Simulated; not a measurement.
# KF6RhRb2, r2SCAN: a self-consistent calculation at fixed positions

Program: an electronic-structure code (development build), plane waves with its own PAW datasets. The cell matches entry 1539954 of the Crystallography Open Database, at 1.008 times its volume per atom.

## Input

Lengths are in Å, energies in eV and positions fractional. Keys for the starting density, mixing and convergence are left out.

```yaml
crystal:
  lattice:
    - [0.0, 4.450185, 4.450185]
    - [4.450185, 0.0, 4.450185]
    - [4.450185, 4.450185, 0.0]
  atoms:
    - { symbol: K, position: [0.5, 0.5, 0.5] }
    - { symbol: F, position: [0.776, 0.224, 0.224] }
    - { symbol: F, position: [0.224, 0.776, 0.224] }
    - { symbol: F, position: [0.224, 0.776, 0.776] }
    - { symbol: F, position: [0.776, 0.224, 0.776] }
    - { symbol: F, position: [0.224, 0.224, 0.776] }
    - { symbol: F, position: [0.776, 0.776, 0.224] }
    - { symbol: Rh, position: [0.0, 0.0, 0.0] }
    - { symbol: Rb, position: [0.25, 0.25, 0.25] }
    - { symbol: Rb, position: [0.75, 0.75, 0.75] }
kpoints:
  mp_grid: { grid: [4, 4, 4], shift: [0.0, 0.0, 0.0] }
magnetization:
  spin_polarized: false
scf:
  occupations: { method: gaussian, width: 0.0865 }
  lower_state_search: "off"
hamiltonian:
  pseudopotentials: { kind: paw }
  xc: r2scan
basis:
  ecutwfc: 500
```

## Result

- Free energy: -19381.1602 eV per cell, -1938.1160 eV per atom (its zero depends on the PAW datasets)
- Energy extrapolated to zero smearing: -19381.1602 eV per cell
- Valence electrons: 86
- k-points at the start of the run: 8
- Spin: not polarised

Electrons near each atom are the smooth valence density's integral over a sphere (radii in Å: K 1.40, F 0.96, Rh 1.40, Rb 1.40). The spheres may overlap, only waves up to 11 Å⁻¹ are summed, and the values aren't ionic charges.

| Atom | Electrons |
|---|---|
| K 1 | 7.95 |
| F 2 | 6.73 |
| F 3 | 6.73 |
| F 4 | 6.73 |
| F 5 | 6.73 |
| F 6 | 6.73 |
| F 7 | 6.73 |
| Rh 8 | 16.54 |
| Rb 9 | 7.44 |
| Rb 10 | 7.44 |

Long-wave Fourier components of the smooth valence density, as its integral over the cell times exp(-iG·r), in electrons:

| h k l | d, Å | Re | Im |
|---|---|---|---|
| 0 0 1 | 5.139 | 13.4 | 0.00 |
| 0 1 0 | 5.139 | 13.4 | 0.00 |
| 1 0 0 | 5.139 | 13.4 | 0.00 |
| 1 1 1 | 5.139 | 13.4 | 0.00 |
| 0 1 1 | 4.450 | 21.3 | 0.00 |
| 1 0 1 | 4.450 | 21.3 | 0.00 |
| 1 1 0 | 4.450 | 21.3 | 0.00 |
| 0 1 -1 | 3.147 | 14.9 | 0.00 |
| 1 0 -1 | 3.147 | 14.9 | 0.00 |
| 1 1 2 | 3.147 | 14.9 | 0.00 |
| 1 -1 0 | 3.147 | 14.9 | 0.00 |
| 1 2 1 | 3.147 | 14.9 | 0.00 |
| 2 1 1 | 3.147 | 14.9 | 0.00 |
| 0 1 2 | 2.684 | 3.49 | 0.00 |

This state isn't known to be the ground state.
